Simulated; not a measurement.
# Al3Y3Si2Ni, PBE: a self-consistent calculation at fixed positions

Program: an electronic-structure code (development build), plane waves with its own PAW datasets. The cell is a known structure type with other elements put in, then strained and with its atoms displaced. It was generated, and needn't be a real material.

## Input

Lengths are in Å, energies in eV and positions fractional. Keys for the starting density, mixing and convergence are left out.

```yaml
crystal:
  lattice:
    - [3.481721, 6.0533, -0.010048]
    - [-3.50137, 6.064645, 0.016418]
    - [-0.015833, 0.0022, 4.177457]
  atoms:
    - { symbol: Al, position: [0.236252, 0.778122, 0.622508] }
    - { symbol: Al, position: [0.795277, 0.995368, 0.506009] }
    - { symbol: Al, position: [0.986225, 0.252035, 0.470416] }
    - { symbol: "Y", position: [0.595962, 0.431223, 0.045601] }
    - { symbol: "Y", position: [0.479001, 0.975555, 0.074946] }
    - { symbol: "Y", position: [0.982186, 0.596088, 0.971391] }
    - { symbol: Si, position: [0.320923, 0.328625, 0.446914] }
    - { symbol: Si, position: [0.626555, 0.692463, 0.518756] }
    - { symbol: Ni, position: [0.989237, 0.022469, 0.933461] }
kpoints:
  mp_grid: { grid: [3, 3, 4], shift: [0.0, 0.0, 0.0] }
magnetization:
  spin_polarized: false
scf:
  occupations: { method: fermi_dirac, width: 0.0181 }
  lower_state_search: "off"
hamiltonian:
  pseudopotentials: { kind: paw }
  xc: pbe
basis:
  ecutwfc: 420
```

## Result

- Free energy: -20273.5660 eV per cell, -2252.6184 eV per atom (its zero depends on the PAW datasets)
- Energy extrapolated to zero smearing: -20273.5635 eV per cell
- Valence electrons: 68
- k-points at the start of the run: 19
- Spin: not polarised

Electrons near each atom are the smooth valence density's integral over a sphere (radii in Å: Al 1.40, Y 1.40, Si 1.40, Ni 1.38). The spheres may overlap, only waves up to 11 Å⁻¹ are summed, and the values aren't ionic charges.

| Atom | Electrons |
|---|---|
| Al 1 | 2.30 |
| Al 2 | 2.21 |
| Al 3 | 2.13 |
| Y 4 | 8.99 |
| Y 5 | 9.10 |
| Y 6 | 8.95 |
| Si 7 | 3.30 |
| Si 8 | 3.60 |
| Ni 9 | 17.83 |

Long-wave Fourier components of the smooth valence density, as its integral over the cell times exp(-iG·r), in electrons:

| h k l | d, Å | Re | Im |
|---|---|---|---|
| 1 1 0 | 6.059 | 8.79 | -1.61 |
| 0 1 0 | 6.059 | 9.89 | 0.53 |
| 1 0 0 | 6.042 | 8.79 | 5.54 |
| 0 0 1 | 4.177 | 26.9 | 2.53 |
| 1 2 0 | 3.501 | 8.30 | -11.1 |
| 2 1 0 | 3.492 | 12.7 | 8.68 |
| 1 -1 0 | 3.491 | 9.06 | -3.94 |
| 0 1 1 | 3.451 | 7.05 | 4.12 |
| 1 0 -1 | 3.446 | 9.51 | -7.17 |
| 1 1 1 | 3.441 | 8.47 | 6.38 |
| 1 1 -1 | 3.438 | 9.85 | -7.17 |
| 0 1 -1 | 3.428 | 9.99 | -4.15 |
| 1 0 1 | 3.426 | 9.68 | 15.2 |
| 2 2 0 | 3.030 | 24.4 | -5.40 |

This state isn't known to be the ground state.
